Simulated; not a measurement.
# ZnBr2, r2SCAN: a self-consistent calculation at fixed positions

Program: an electronic-structure code (development build), plane waves with its own PAW datasets. The cell is a known structure type with other elements put in, then strained and with its atoms displaced. It was generated, and needn't be a real material.

## Input

Lengths are in Å, energies in eV and positions fractional. Keys for the starting density, mixing and convergence are left out.

```yaml
crystal:
  lattice:
    - [1.172594, -1.667167, -3.262045]
    - [0.025704, 1.97382, -3.228465]
    - [5.356815, 1.667476, 3.211339]
  atoms:
    - { symbol: Zn, position: [0.089123, 0.983575, 0.017482] }
    - { symbol: Br, position: [0.259624, 0.201435, 0.790868] }
    - { symbol: Br, position: [0.750806, 0.722945, 0.246151] }
kpoints:
  mp_grid: { grid: [6, 6, 3], shift: [0.5, 0.0, 0.5] }
magnetization:
  spin_polarized: false
scf:
  occupations: { method: fermi_dirac }
  lower_state_search: "off"
hamiltonian:
  pseudopotentials: { kind: paw }
  xc: r2scan
basis:
  ecutwfc: 500
```

## Result

- Free energy: -8913.9990 eV per cell, -2971.3330 eV per atom (its zero depends on the PAW datasets)
- Energy extrapolated to zero smearing: -8913.9990 eV per cell
- Valence electrons: 26
- k-points at the start of the run: 54
- Spin: not polarised

Electrons near each atom are the smooth valence density's integral over a sphere (radii in Å: Zn 1.40, Br 1.40). The spheres may overlap, only waves up to 11 Å⁻¹ are summed, and the values aren't ionic charges.

| Atom | Electrons |
|---|---|
| Zn 1 | 11.27 |
| Br 2 | 6.20 |
| Br 3 | 6.15 |

Long-wave Fourier components of the smooth valence density, as its integral over the cell times exp(-iG·r), in electrons:

| h k l | d, Å | Re | Im |
|---|---|---|---|
| 0 0 1 | 6.112 | 12.2 | -1.35 |
| 1 0 0 | 3.285 | 7.21 | -4.64 |
| 1 1 -1 | 3.241 | 7.01 | -3.34 |
| 0 1 0 | 3.229 | 9.06 | 0.99 |
| 1 1 0 | 3.123 | 1.60 | -5.11 |
| 1 0 -1 | 3.119 | 1.57 | -4.29 |
| 0 1 -1 | 3.083 | 2.76 | -0.27 |
| 0 0 2 | 3.056 | 2.79 | -0.54 |
| 1 0 1 | 2.711 | 10.7 | -5.62 |
| 0 1 1 | 2.671 | 12.3 | 0.48 |
| 1 1 -2 | 2.660 | 11.4 | -0.09 |
| 1 1 1 | 2.474 | 5.88 | -4.11 |
| 1 0 -2 | 2.451 | 6.05 | -2.72 |
| 0 1 -2 | 2.440 | 5.90 | 1.76 |

This state isn't known to be the ground state.
